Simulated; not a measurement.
# Ti2Co2O8H2, PBE +U: a self-consistent calculation at fixed positions

Program: an electronic-structure code (development build), plane waves with its own PAW datasets. The cell is a known structure type with other elements put in, at an estimated volume. It was generated, and needn't be a real material.

## Input

Lengths are in Å, energies in eV and positions fractional. Keys for the starting density, mixing and convergence are left out.

```yaml
crystal:
  lattice:
    - [4.11025334, 0.0, 0.0]
    - [2.05512667, -4.93894855, 0.0]
    - [0.0018452, 0.0, -5.56400642]
  atoms:
    - { symbol: Ti, position: [0.77094, 0.38992, 0.6449] }
    - { symbol: Ti, position: [0.16086, 0.61008, 0.1449] }
    - { symbol: Co, position: [0.4641, 0.0024, 0.8962] }
    - { symbol: Co, position: [0.4665, 0.9976, 0.3962] }
    - { symbol: O, position: [0.7014, 0.1132, 0.6455] }
    - { symbol: O, position: [0.8146, 0.8868, 0.1455] }
    - { symbol: O, position: [0.0416, 0.3128, 0.4301] }
    - { symbol: O, position: [0.3544, 0.6872, 0.9301] }
    - { symbol: O, position: [0.5753, 0.3174, 0.4285] }
    - { symbol: O, position: [0.8927, 0.6826, 0.9285] }
    - { symbol: O, position: [0.2081, 0.1758, 0.1468] }
    - { symbol: O, position: [0.3839, 0.8242, 0.6468] }
    - { symbol: H, position: [0.035, 0.33, 0.14] }
    - { symbol: H, position: [0.365, 0.67, 0.64] }
kpoints:
  mp_grid: { grid: [5, 4, 3], shift: [0.0, 0.5, 0.0] }
magnetization:
  spin_polarized: true
scf:
  occupations: { method: fermi_dirac }
hamiltonian:
  pseudopotentials: { kind: paw }
  xc: pbe
  hubbard:
    projectors: all-electron-ortho-atomic
    sites:
      - { species: Co, l: d, u_eff: 3.54 }
      - { species: Ti, l: d, u_eff: 1.89 }
basis:
  ecutwfc: 420
```

## Result

- Free energy: -19789.9082 eV per cell, -1413.5649 eV per atom (its zero depends on the PAW datasets)
- Energy extrapolated to zero smearing: -19789.8921 eV per cell
- Valence electrons: 108
- k-points at the start of the run: 30
- Spin: collinear
- Total spin moment of the cell: about 4.0 μB

Electrons near each atom are the smooth valence density's integral over a sphere (radii in Å: Ti 1.40, Co 1.39, O 0.95, H 0.66). The spheres may overlap, only waves up to 11 Å⁻¹ are summed, and the values aren't ionic charges. The spin moments are the program's own, from other spheres that don't overlap.

| Atom | Electrons | Spin moment, μB |
|---|---|---|
| Ti 1 | 14.72 | 0.03 |
| Ti 2 | 14.72 | 0.03 |
| Co 3 | 18.32 | 2.05 |
| Co 4 | 18.32 | 2.05 |
| O 5 | 6.03 | -0.15 |
| O 6 | 6.03 | -0.15 |
| O 7 | 6.08 | 0.00 |
| O 8 | 6.08 | 0.00 |
| O 9 | 6.05 | -0.22 |
| O 10 | 6.05 | -0.22 |
| O 11 | 6.20 | 0.03 |
| O 12 | 6.20 | 0.03 |
| H 13 | 1.46 | 0.00 |
| H 14 | 1.46 | 0.00 |

Long-wave Fourier components of the smooth valence density, as its integral over the cell times exp(-iG·r), in electrons:

| h k l | d, Å | Re | Im |
|---|---|---|---|
| 0 1 0 | 4.939 | 18.7 | 0.00 |
| 1 0 0 | 3.795 | -21.8 | -4.12 |
| 1 1 0 | 3.795 | -21.8 | -4.12 |
| 0 1 1 | 3.694 | -2.00 | 20.6 |
| 0 1 -1 | 3.694 | 2.00 | 20.6 |
| 1 0 1 | 3.135 | -3.65 | -20.0 |
| 1 1 1 | 3.135 | 3.65 | 20.0 |
| 1 0 -1 | 3.135 | 18.5 | -1.96 |
| 1 1 -1 | 3.135 | -18.5 | 1.96 |
| 0 0 2 | 2.782 | 9.19 | 5.59 |
| 1 2 0 | 2.570 | -34.8 | -2.30 |
| 1 -1 0 | 2.570 | -34.8 | -2.30 |
| 0 2 0 | 2.470 | 10.3 | 0.00 |
| 0 1 2 | 2.424 | 1.90 | 17.3 |

This state isn't known to be the ground state.
